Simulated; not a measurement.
# Cu8Ba2S5, LDA: a self-consistent calculation at fixed positions

Program: an electronic-structure code (development build), plane waves with its own PAW datasets. The cell is a crystal's, with a point defect. It was generated, and needn't be a real material.

## Input

Lengths are in Å, energies in eV and positions fractional. Keys for the starting density, mixing and convergence are left out.

```yaml
crystal:
  lattice:
    - [4.116749, -0.033085, 0.081724]
    - [2.114884, -6.837763, -0.015206]
    - [-0.208887, -0.083905, -10.296697]
  atoms:
    - { symbol: Cu, position: [0.078443, 0.807336, 0.467826] }
    - { symbol: Cu, position: [0.893943, 0.240663, 0.959909] }
    - { symbol: Cu, position: [0.919228, 0.194348, 0.528034] }
    - { symbol: Cu, position: [0.16529, 0.746055, 0.041368] }
    - { symbol: Ba, position: [0.215929, 0.495562, 0.752238] }
    - { symbol: Ba, position: [0.758877, 0.465924, 0.238124] }
    - { symbol: S, position: [0.088362, 0.887282, 0.229055] }
    - { symbol: S, position: [0.965576, 0.099034, 0.767664] }
    - { symbol: S, position: [0.445335, 0.295566, 0.051207] }
    - { symbol: S, position: [0.367134, 0.307087, 0.473275] }
    - { symbol: S, position: [0.698681, 0.715299, 0.948562] }
    - { symbol: Cu, position: [0.483974, 0.983012, 0.639464] }
    - { symbol: Cu, position: [0.502394, 0.014711, 0.134159] }
    - { symbol: Cu, position: [0.539163, 0.974892, 0.368787] }
    - { symbol: Cu, position: [0.436626, 0.019619, 0.882433] }
kpoints:
  mp_grid: { grid: [5, 3, 2], shift: [0.0, 0.0, 0.5] }
magnetization:
  spin_polarized: false
scf:
  occupations: { method: cold, width: 0.0214 }
  lower_state_search: "off"
hamiltonian:
  pseudopotentials: { kind: paw }
  xc: lda
total_charge: -1
basis:
  ecutwfc: 420
```

## Result

- Free energy: -68347.9597 eV per cell, -4556.5306 eV per atom (its zero depends on the PAW datasets)
- Energy extrapolated to zero smearing: -68347.9597 eV per cell
- Valence electrons: 203
- k-points at the start of the run: 15
- Spin: not polarised

Electrons near each atom are the smooth valence density's integral over a sphere (radii in Å: Cu 1.40, Ba 1.40, S 1.32). The spheres may overlap, only waves up to 11 Å⁻¹ are summed, and the values aren't ionic charges.

| Atom | Electrons |
|---|---|
| Cu 1 | 18.36 |
| Cu 2 | 19.06 |
| Cu 3 | 18.72 |
| Cu 4 | 18.89 |
| Ba 5 | 7.37 |
| Ba 6 | 7.42 |
| S 7 | 5.47 |
| S 8 | 5.52 |
| S 9 | 5.77 |
| S 10 | 5.39 |
| S 11 | 5.52 |
| Cu 12 | 18.39 |
| Cu 13 | 18.88 |
| Cu 14 | 18.54 |
| Cu 15 | 18.99 |

Long-wave Fourier components of the smooth valence density, as its integral over the cell times exp(-iG·r), in electrons:

| h k l | d, Å | Re | Im |
|---|---|---|---|
| 0 0 1 | 10.289 | 8.22 | -2.23 |
| 0 1 0 | 6.820 | 72.5 | -5.31 |
| 0 1 1 | 5.729 | 6.46 | -1.15 |
| 0 1 -1 | 5.641 | -26.9 | -1.23 |
| 0 0 2 | 5.145 | 46.9 | 1.40 |
| 0 1 2 | 4.141 | 10.2 | -1.91 |
| 0 1 -2 | 4.074 | 6.11 | -4.48 |
| 1 1 0 | 3.957 | -13.1 | -3.86 |
| 1 0 0 | 3.920 | -12.6 | -8.90 |
| 1 1 -1 | 3.736 | -13.6 | -3.39 |
| 1 0 -1 | 3.717 | -13.8 | -9.31 |
| 1 1 1 | 3.652 | 9.70 | -8.75 |
| 1 0 1 | 3.612 | -4.98 | -1.14 |
| 0 0 3 | 3.430 | -2.93 | -1.54 |

This state isn't known to be the ground state.
